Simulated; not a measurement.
# Pd2Si2Y, PBE: a self-consistent calculation at fixed positions

Program: an electronic-structure code (development build), plane waves with its own PAW datasets. The cell is a known structure type with other elements put in, then strained and with its atoms displaced. It was generated, and needn't be a real material.

## Input

Lengths are in Å, energies in eV and positions fractional. Keys for the starting density, mixing and convergence are left out.

```yaml
crystal:
  lattice:
    - [0.051662, 4.130741, 0.020975]
    - [4.065354, 0.051662, 0.032814]
    - [2.020549, 2.066937, -4.957062]
  atoms:
    - { symbol: Pd, position: [0.726916, 0.245584, 0.517347] }
    - { symbol: Pd, position: [0.249162, 0.765859, 0.502405] }
    - { symbol: Si, position: [0.394801, 0.313049, 0.256138] }
    - { symbol: Si, position: [0.620582, 0.64718, 0.751487] }
    - { symbol: "Y", position: [0.034445, 0.99433, 0.017994] }
kpoints:
  mp_grid: { grid: [5, 5, 4], shift: [0.0, 0.5, 0.5] }
magnetization:
  spin_polarized: false
scf:
  occupations: { method: fermi_dirac }
  lower_state_search: "off"
hamiltonian:
  pseudopotentials: { kind: paw }
  xc: pbe
basis:
  ecutwfc: 420
```

## Result

- Free energy: -19069.8706 eV per cell, -3813.9741 eV per atom (its zero depends on the PAW datasets)
- Energy extrapolated to zero smearing: -19069.8349 eV per cell
- Valence electrons: 55
- k-points at the start of the run: 50
- Spin: not polarised

Electrons near each atom are the smooth valence density's integral over a sphere (radii in Å: Pd 1.40, Si 1.40, Y 1.40). The spheres may overlap, only waves up to 11 Å⁻¹ are summed, and the values aren't ionic charges.

| Atom | Electrons |
|---|---|
| Pd 1 | 17.72 |
| Pd 2 | 17.77 |
| Si 3 | 3.96 |
| Si 4 | 3.84 |
| Y 5 | 8.87 |

Long-wave Fourier components of the smooth valence density, as its integral over the cell times exp(-iG·r), in electrons:

| h k l | d, Å | Re | Im |
|---|---|---|---|
| 0 0 1 | 4.983 | -22.4 | 0.97 |
| 1 0 0 | 3.828 | 1.78 | -1.47 |
| 1 0 1 | 3.802 | 4.56 | -2.00 |
| 0 1 0 | 3.784 | 6.58 | -0.06 |
| 0 1 1 | 3.743 | 3.00 | -0.78 |
| 1 1 1 | 2.934 | -16.0 | -0.83 |
| 1 -1 0 | 2.861 | -15.8 | -4.06 |
| 1 0 -1 | 2.601 | 7.56 | -0.14 |
| 0 1 -1 | 2.592 | 3.11 | 0.77 |
| 1 0 2 | 2.576 | 5.34 | -1.98 |
| 0 1 2 | 2.553 | 4.13 | -0.65 |
| 1 1 0 | 2.548 | 23.8 | -0.02 |
| 1 1 2 | 2.508 | 23.6 | -3.29 |
| 0 0 2 | 2.492 | 22.2 | -3.27 |

This state isn't known to be the ground state.
